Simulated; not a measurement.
# PbBa3O, a composed functional: a self-consistent calculation at fixed positions

Program: an electronic-structure code (development build), plane waves with its own PAW datasets. The cell is strained, with displaced atoms. It was generated, and needn't be a real material.

## Input

Lengths are in Å, energies in eV and positions fractional. Keys for the starting density, mixing and convergence are left out.

```yaml
crystal:
  lattice:
    - [5.435066, -0.0239, 0.003958]
    - [-0.0239, 5.467747, -0.029664]
    - [0.003958, -0.029664, 5.546449]
  atoms:
    - { symbol: Pb, position: [0.038892, 0.037007, 0.999569] }
    - { symbol: Ba, position: [0.045616, 0.516297, 0.505805] }
    - { symbol: Ba, position: [0.554911, 0.999141, 0.510873] }
    - { symbol: Ba, position: [0.531382, 0.480723, 0.02764] }
    - { symbol: O, position: [0.529183, 0.523255, 0.52379] }
kpoints:
  mp_grid: { grid: [4, 4, 3], shift: [0.0, 0.5, 0.0] }
magnetization:
  spin_polarized: false
scf:
  occupations: { method: fermi_dirac }
  lower_state_search: "off"
hamiltonian:
  pseudopotentials: { kind: paw }
  xc: { exchange: r2scan, correlation: pbesol }
basis:
  ecutwfc: 500
```

## Result

- Free energy: -30434.4911 eV per cell, -6086.8982 eV per atom (its zero depends on the PAW datasets)
- Energy extrapolated to zero smearing: -30434.4859 eV per cell
- Valence electrons: 50
- k-points at the start of the run: 24
- Spin: not polarised

Electrons near each atom are the smooth valence density's integral over a sphere (radii in Å: Pb 1.40, Ba 1.40, O 0.95). The spheres may overlap, only waves up to 11 Å⁻¹ are summed, and the values aren't ionic charges.

| Atom | Electrons |
|---|---|
| Pb 1 | 12.11 |
| Ba 2 | 7.39 |
| Ba 3 | 7.39 |
| Ba 4 | 7.38 |
| O 5 | 5.66 |

Long-wave Fourier components of the smooth valence density, as its integral over the cell times exp(-iG·r), in electrons:

| h k l | d, Å | Re | Im |
|---|---|---|---|
| 0 0 1 | 5.546 | -0.90 | 0.42 |
| 0 1 0 | 5.467 | -1.05 | -1.93 |
| 1 0 0 | 5.435 | -0.88 | -0.07 |
| 0 1 -1 | 3.915 | 9.84 | -4.37 |
| 1 0 1 | 3.885 | 9.46 | -2.61 |
| 1 0 -1 | 3.879 | 9.52 | -2.50 |
| 0 1 1 | 3.873 | 9.32 | -3.82 |
| 1 -1 0 | 3.872 | 9.95 | 0.77 |
| 1 1 0 | 3.838 | 9.05 | -2.93 |
| 1 -1 1 | 3.187 | 13.7 | -3.32 |
| 1 1 -1 | 3.166 | 13.1 | -4.71 |
| 1 -1 -1 | 3.162 | 14.1 | -2.76 |
| 1 1 1 | 3.146 | 13.1 | -5.29 |
| 0 0 2 | 2.773 | 19.6 | -2.88 |

This state isn't known to be the ground state.
